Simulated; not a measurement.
# Nd3Tl, a composed functional: a self-consistent calculation at fixed positions

Program: an electronic-structure code (development build), plane waves with its own PAW datasets. The cell matches entry 1523454 of the Crystallography Open Database, at 1.019 times its volume per atom.

## Input

Lengths are in Å, energies in eV and positions fractional. Keys for the starting density, mixing and convergence are left out.

```yaml
crystal:
  lattice:
    - [4.95290181, 0.0, 0.0]
    - [0.0, 4.95290181, 0.0]
    - [0.0, 0.0, 4.95290181]
  atoms:
    - { symbol: Nd, position: [0.0, 0.5, 0.5] }
    - { symbol: Nd, position: [0.5, 0.0, 0.5] }
    - { symbol: Nd, position: [0.5, 0.5, 0.0] }
    - { symbol: Tl, position: [0.0, 0.0, 0.0] }
kpoints:
  mp_grid: { grid: [4, 4, 4], shift: [0.5, 0.5, 0.5] }
magnetization:
  spin_polarized: false
scf:
  occupations: { method: fermi_dirac }
  lower_state_search: standard
hamiltonian:
  pseudopotentials: { kind: paw }
  xc: { exchange: r2scan, correlation: pbe }
basis:
  ecutwfc: 500
```

## Result

- Free energy: -33481.8897 eV per cell, -8370.4724 eV per atom (its zero depends on the PAW datasets)
- Energy extrapolated to zero smearing: -33481.4876 eV per cell
- Valence electrons: 55
- k-points at the start of the run: 32 (the crystal's symmetry wasn't imposed)
- Spin: not polarised

Electrons near each atom are the smooth valence density's integral over a sphere (radii in Å: Nd 1.40, Tl 1.40). The spheres may overlap, only waves up to 11 Å⁻¹ are summed, and the values aren't ionic charges.

| Atom | Electrons |
|---|---|
| Nd 1 | 11.58 |
| Nd 2 | 11.58 |
| Nd 3 | 11.58 |
| Tl 4 | 11.39 |

Long-wave Fourier components of the smooth valence density, as its integral over the cell times exp(-iG·r), in electrons:

| h k l | d, Å | Re | Im |
|---|---|---|---|
| 0 0 1 | 4.953 | -0.04 | 0.00 |
| 0 1 0 | 4.953 | -0.04 | 0.00 |
| 1 0 0 | 4.953 | -0.04 | 0.00 |
| 0 1 1 | 3.502 | 0.44 | 0.00 |
| 0 1 -1 | 3.502 | 0.43 | 0.00 |
| 1 0 1 | 3.502 | 0.44 | 0.00 |
| 1 0 -1 | 3.502 | 0.43 | 0.00 |
| 1 1 0 | 3.502 | 0.44 | 0.00 |
| 1 -1 0 | 3.502 | 0.43 | 0.00 |
| 1 1 1 | 2.860 | 24.8 | 0.00 |
| 1 1 -1 | 2.860 | 24.8 | 0.00 |
| 1 -1 1 | 2.860 | 24.8 | 0.00 |
| 1 -1 -1 | 2.860 | 24.8 | 0.00 |
| 0 0 2 | 2.477 | 20.3 | 0.00 |

This state isn't known to be the ground state.
